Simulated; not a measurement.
# Ir3ScB, PBEsol: a self-consistent calculation at fixed positions

Program: an electronic-structure code (development build), plane waves with its own PAW datasets. The cell is strained, with displaced atoms. It was generated, and needn't be a real material.

## Input

Lengths are in Å, energies in eV and positions fractional. Keys for the starting density, mixing and convergence are left out.

```yaml
crystal:
  lattice:
    - [3.915501, -0.02436, 0.037196]
    - [-0.02436, 4.044467, 0.013826]
    - [0.037196, 0.013826, 4.026921]
  atoms:
    - { symbol: Ir, position: [0.021857, 0.485508, 0.428331] }
    - { symbol: Ir, position: [0.488539, 0.001812, 0.448229] }
    - { symbol: Ir, position: [0.531355, 0.530887, 0.0432] }
    - { symbol: Sc, position: [0.997136, 0.955853, 0.009331] }
    - { symbol: B, position: [0.502828, 0.482059, 0.469212] }
kpoints:
  mp_grid: { grid: [5, 5, 5], shift: [0.0, 0.5, 0.0] }
magnetization:
  spin_polarized: false
scf:
  occupations: { method: gaussian, width: 0.061 }
  lower_state_search: "off"
hamiltonian:
  pseudopotentials: { kind: paw }
  xc: pbesol
basis:
  ecutwfc: 420
```

## Result

- Free energy: -37660.6252 eV per cell, -7532.1250 eV per atom (its zero depends on the PAW datasets)
- Energy extrapolated to zero smearing: -37660.6229 eV per cell
- Valence electrons: 65
- k-points at the start of the run: 63
- Spin: not polarised

Electrons near each atom are the smooth valence density's integral over a sphere (radii in Å: Ir 1.40, Sc 1.40, B 1.15). The spheres may overlap, only waves up to 11 Å⁻¹ are summed, and the values aren't ionic charges.

| Atom | Electrons |
|---|---|
| Ir 1 | 16.75 |
| Ir 2 | 16.57 |
| Ir 3 | 16.88 |
| Sc 4 | 10.14 |
| B 5 | 4.89 |

Long-wave Fourier components of the smooth valence density, as its integral over the cell times exp(-iG·r), in electrons:

| h k l | d, Å | Re | Im |
|---|---|---|---|
| 0 1 0 | 4.044 | -6.56 | 3.10 |
| 0 0 1 | 4.026 | -5.07 | -13.7 |
| 1 0 0 | 3.915 | -6.25 | 0.00 |
| 0 1 1 | 2.863 | -2.17 | 8.03 |
| 0 1 -1 | 2.843 | -2.47 | 1.00 |
| 1 0 1 | 2.833 | -1.36 | 5.02 |
| 1 -1 0 | 2.830 | -2.00 | -0.41 |
| 1 1 0 | 2.796 | -2.99 | -1.76 |
| 1 0 -1 | 2.781 | -0.80 | 2.31 |
| 1 -1 1 | 2.325 | 24.5 | 0.84 |
| 1 1 1 | 2.316 | 22.9 | 1.86 |
| 1 -1 -1 | 2.306 | 23.5 | -4.92 |
| 1 1 -1 | 2.277 | 23.6 | -4.27 |
| 0 2 0 | 2.022 | 20.9 | 1.03 |

This state isn't known to be the ground state.
